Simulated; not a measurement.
# Se8SnMo6, PBE: a self-consistent calculation at fixed positions

Program: an electronic-structure code (development build), plane waves with its own PAW datasets. The cell is a known structure type with other elements put in, then strained and with its atoms displaced. It was generated, and needn't be a real material.

## Input

Lengths are in Å, energies in eV and positions fractional. Keys for the starting density, mixing and convergence are left out.

```yaml
crystal:
  lattice:
    - [6.72615, -0.073351, -0.092188]
    - [-0.038127, 6.828511, 0.021769]
    - [-0.057345, 0.057441, 6.851982]
  atoms:
    - { symbol: Se, position: [0.375816, 0.137092, 0.729832] }
    - { symbol: Se, position: [0.751703, 0.382972, 0.132237] }
    - { symbol: Se, position: [0.131695, 0.75318, 0.395138] }
    - { symbol: Se, position: [0.619417, 0.886339, 0.242735] }
    - { symbol: Se, position: [0.261822, 0.602837, 0.870863] }
    - { symbol: Se, position: [0.889185, 0.267188, 0.615915] }
    - { symbol: Se, position: [0.232092, 0.256032, 0.257308] }
    - { symbol: Se, position: [0.739173, 0.793148, 0.754814] }
    - { symbol: Sn, position: [0.979089, 0.016803, 0.986241] }
    - { symbol: Mo, position: [0.228651, 0.420848, 0.576282] }
    - { symbol: Mo, position: [0.547212, 0.24244, 0.405714] }
    - { symbol: Mo, position: [0.405871, 0.552182, 0.215068] }
    - { symbol: Mo, position: [0.784408, 0.596868, 0.447671] }
    - { symbol: Mo, position: [0.432061, 0.740761, 0.589403] }
    - { symbol: Mo, position: [0.587211, 0.441082, 0.77497] }
kpoints:
  mp_grid: { grid: [3, 3, 3], shift: [0.0, 0.0, 0.5] }
magnetization:
  spin_polarized: false
scf:
  occupations: { method: fermi_dirac, width: 0.0434 }
  lower_state_search: "off"
hamiltonian:
  pseudopotentials: { kind: paw }
  xc: pbe
total_charge: -2
basis:
  ecutwfc: 420
```

## Result

- Free energy: -79492.8472 eV per cell, -5299.5231 eV per atom (its zero depends on the PAW datasets)
- Energy extrapolated to zero smearing: -79492.8459 eV per cell
- Valence electrons: 228
- k-points at the start of the run: 14
- Spin: not polarised

Electrons near each atom are the smooth valence density's integral over a sphere (radii in Å: Se 1.40, Sn 1.40, Mo 1.40). The spheres may overlap, only waves up to 11 Å⁻¹ are summed, and the values aren't ionic charges.

| Atom | Electrons |
|---|---|
| Se 1 | 15.33 |
| Se 2 | 15.24 |
| Se 3 | 15.34 |
| Se 4 | 15.13 |
| Se 5 | 15.48 |
| Se 6 | 15.27 |
| Se 7 | 15.58 |
| Se 8 | 15.41 |
| Sn 9 | 12.09 |
| Mo 10 | 13.24 |
| Mo 11 | 13.00 |
| Mo 12 | 12.95 |
| Mo 13 | 12.84 |
| Mo 14 | 13.17 |
| Mo 15 | 12.96 |

Long-wave Fourier components of the smooth valence density, as its integral over the cell times exp(-iG·r), in electrons:

| h k l | d, Å | Re | Im |
|---|---|---|---|
| 0 0 1 | 6.850 | -30.5 | 3.07 |
| 0 1 0 | 6.827 | -32.0 | -3.61 |
| 1 0 0 | 6.725 | -27.5 | -2.13 |
| 0 1 1 | 4.863 | 7.42 | -1.01 |
| 1 0 -1 | 4.853 | 5.52 | 6.20 |
| 1 -1 0 | 4.830 | 14.1 | 10.6 |
| 0 1 -1 | 4.809 | 13.3 | -0.77 |
| 1 1 0 | 4.752 | 7.19 | 4.56 |
| 1 0 1 | 4.747 | 6.49 | 4.94 |
| 1 -1 -1 | 3.993 | 18.9 | 2.90 |
| 1 1 -1 | 3.919 | 16.4 | -0.31 |
| 1 -1 1 | 3.904 | 8.58 | 10.5 |
| 1 1 1 | 3.891 | 21.3 | 1.57 |
| 0 0 2 | 3.425 | -32.4 | -3.64 |

This state isn't known to be the ground state.
